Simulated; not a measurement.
# Sb3CuHf2, r2SCAN: a self-consistent calculation at fixed positions

Program: an electronic-structure code (development build), plane waves with its own PAW datasets. The cell matches entry 1526691 of the Crystallography Open Database, at 0.997 times its volume per atom.

## Input

Lengths are in Å, energies in eV and positions fractional. Keys for the starting density, mixing and convergence are left out.

```yaml
crystal:
  lattice:
    - [3.917564, 0.0, 0.0]
    - [0.0, 3.917564, 0.0]
    - [0.0, 0.0, 8.585855]
  atoms:
    - { symbol: Sb, position: [0.5, 0.5, 0.0] }
    - { symbol: Cu, position: [0.0, 0.0, 0.0] }
    - { symbol: Hf, position: [0.0, 0.5, 0.734] }
    - { symbol: Hf, position: [0.5, 0.0, 0.266] }
    - { symbol: Sb, position: [0.0, 0.5, 0.382] }
    - { symbol: Sb, position: [0.5, 0.0, 0.618] }
kpoints:
  mp_grid: { grid: [5, 5, 2], shift: [0.5, 0.5, 0.0] }
magnetization:
  spin_polarized: false
scf:
  occupations: { method: fermi_dirac }
  lower_state_search: "off"
hamiltonian:
  pseudopotentials: { kind: paw }
  xc: r2scan
basis:
  ecutwfc: 500
```

## Result

- Free energy: -57597.1154 eV per cell, -9599.5192 eV per atom (its zero depends on the PAW datasets)
- Energy extrapolated to zero smearing: -57597.0626 eV per cell
- Valence electrons: 116
- k-points at the start of the run: 12
- Spin: not polarised

Electrons near each atom are the smooth valence density's integral over a sphere (radii in Å: Sb 1.40, Cu 1.40, Hf 1.40). The spheres may overlap, only waves up to 11 Å⁻¹ are summed, and the values aren't ionic charges.

| Atom | Electrons |
|---|---|
| Sb 1 | 13.24 |
| Cu 2 | 18.52 |
| Hf 3 | 23.91 |
| Hf 4 | 23.91 |
| Sb 5 | 13.29 |
| Sb 6 | 13.29 |

Long-wave Fourier components of the smooth valence density, as its integral over the cell times exp(-iG·r), in electrons:

| h k l | d, Å | Re | Im |
|---|---|---|---|
| 0 0 1 | 8.586 | 6.78 | 0.00 |
| 0 0 2 | 4.293 | -11.2 | 0.00 |
| 0 1 0 | 3.918 | 5.33 | 0.00 |
| 1 0 0 | 3.918 | 5.33 | 0.00 |
| 0 1 1 | 3.564 | 5.50 | -24.4 |
| 0 1 -1 | 3.564 | 5.50 | 24.4 |
| 1 0 1 | 3.564 | 5.50 | 24.4 |
| 1 0 -1 | 3.564 | 5.50 | -24.4 |
| 0 1 2 | 2.894 | 5.73 | -10.4 |
| 0 1 -2 | 2.894 | 5.73 | 10.4 |
| 1 0 2 | 2.894 | 5.73 | 10.4 |
| 1 0 -2 | 2.894 | 5.73 | -10.4 |
| 0 0 3 | 2.862 | 43.3 | 0.00 |
| 1 1 0 | 2.770 | -27.0 | 0.00 |

This state isn't known to be the ground state.
